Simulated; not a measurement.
# Mg3Sn3Ni6, PBEsol: a self-consistent calculation at fixed positions

Program: an electronic-structure code (development build), plane waves with its own PAW datasets. The cell is a slab in vacuum. It was generated, and needn't be a real material.

## Input

Lengths are in Å, energies in eV and positions fractional. Keys for the starting density, mixing and convergence are left out.

```yaml
crystal:
  lattice:
    - [4.409975, 0.0, 0.0]
    - [2.128185, 3.663712, 0.0]
    - [0.0, 0.0, 26.61840774]
  atoms:
    - { symbol: Mg, position: [0.727799, 0.765121, 0.38826172] }
    - { symbol: Mg, position: [0.048923, 0.065988, 0.51826487] }
    - { symbol: Mg, position: [0.364343, 0.420127, 0.65088769] }
    - { symbol: Sn, position: [0.033054, 0.015817, 0.31932789] }
    - { symbol: Sn, position: [0.331875, 0.453602, 0.44655802] }
    - { symbol: Sn, position: [0.738955, 0.727, 0.58340985] }
    - { symbol: Ni, position: [0.349362, 0.382061, 0.34229237] }
    - { symbol: Ni, position: [0.689244, 0.747968, 0.47854387] }
    - { symbol: Ni, position: [0.979577, 0.12411, 0.62025584] }
    - { symbol: Ni, position: [0.033831, 0.034377, 0.42598664] }
    - { symbol: Ni, position: [0.349375, 0.431258, 0.54771797] }
    - { symbol: Ni, position: [0.687048, 0.730334, 0.68067211] }
kpoints:
  mp_grid: { grid: [5, 5, 1], shift: [0.5, 0.5, 0.0] }
magnetization:
  spin_polarized: false
scf:
  occupations: { method: fermi_dirac, width: 0.0148 }
  lower_state_search: "off"
hamiltonian:
  pseudopotentials: { kind: paw }
  xc: pbesol
efield:
  axis: 3
  dipole_correction: true
basis:
  ecutwfc: 420
```

## Result

- Free energy: -58413.3176 eV per cell, -4867.7765 eV per atom (its zero depends on the PAW datasets)
- Energy extrapolated to zero smearing: -58413.3165 eV per cell
- Valence electrons: 180
- k-points at the start of the run: 13
- Spin: not polarised

Electrons near each atom are the smooth valence density's integral over a sphere (radii in Å: Mg 1.40, Sn 1.40, Ni 1.38). The spheres may overlap, only waves up to 11 Å⁻¹ are summed, and the values aren't ionic charges.

| Atom | Electrons |
|---|---|
| Mg 1 | 9.35 |
| Mg 2 | 9.34 |
| Mg 3 | 9.18 |
| Sn 4 | 12.30 |
| Sn 5 | 12.67 |
| Sn 6 | 12.54 |
| Ni 7 | 17.66 |
| Ni 8 | 17.75 |
| Ni 9 | 17.66 |
| Ni 10 | 17.97 |
| Ni 11 | 17.72 |
| Ni 12 | 17.34 |

Long-wave Fourier components of the smooth valence density, as its integral over the cell times exp(-iG·r), in electrons:

| h k l | d, Å | Re | Im |
|---|---|---|---|
| 0 0 1 | 26.618 | -136 | 0.97 |
| 0 0 2 | 13.309 | 41.5 | -0.88 |
| 0 0 3 | 8.873 | 25.8 | -1.20 |
| 0 0 4 | 6.655 | -28.6 | 5.11 |
| 0 0 5 | 5.324 | -4.57 | -9.09 |
| 0 0 6 | 4.436 | 21.5 | 11.0 |
| 1 0 0 | 3.813 | 6.00 | 0.87 |
| 0 0 7 | 3.803 | -3.39 | -9.68 |
| 1 0 1 | 3.775 | -24.6 | -5.58 |
| 1 0 -1 | 3.775 | 14.0 | 6.38 |
| 1 1 0 | 3.743 | 1.53 | 7.66 |
| 1 1 1 | 3.707 | 11.1 | -18.1 |
| 1 1 -1 | 3.707 | -15.2 | 5.90 |
| 1 0 2 | 3.666 | 19.6 | 1.60 |

This state isn't known to be the ground state.
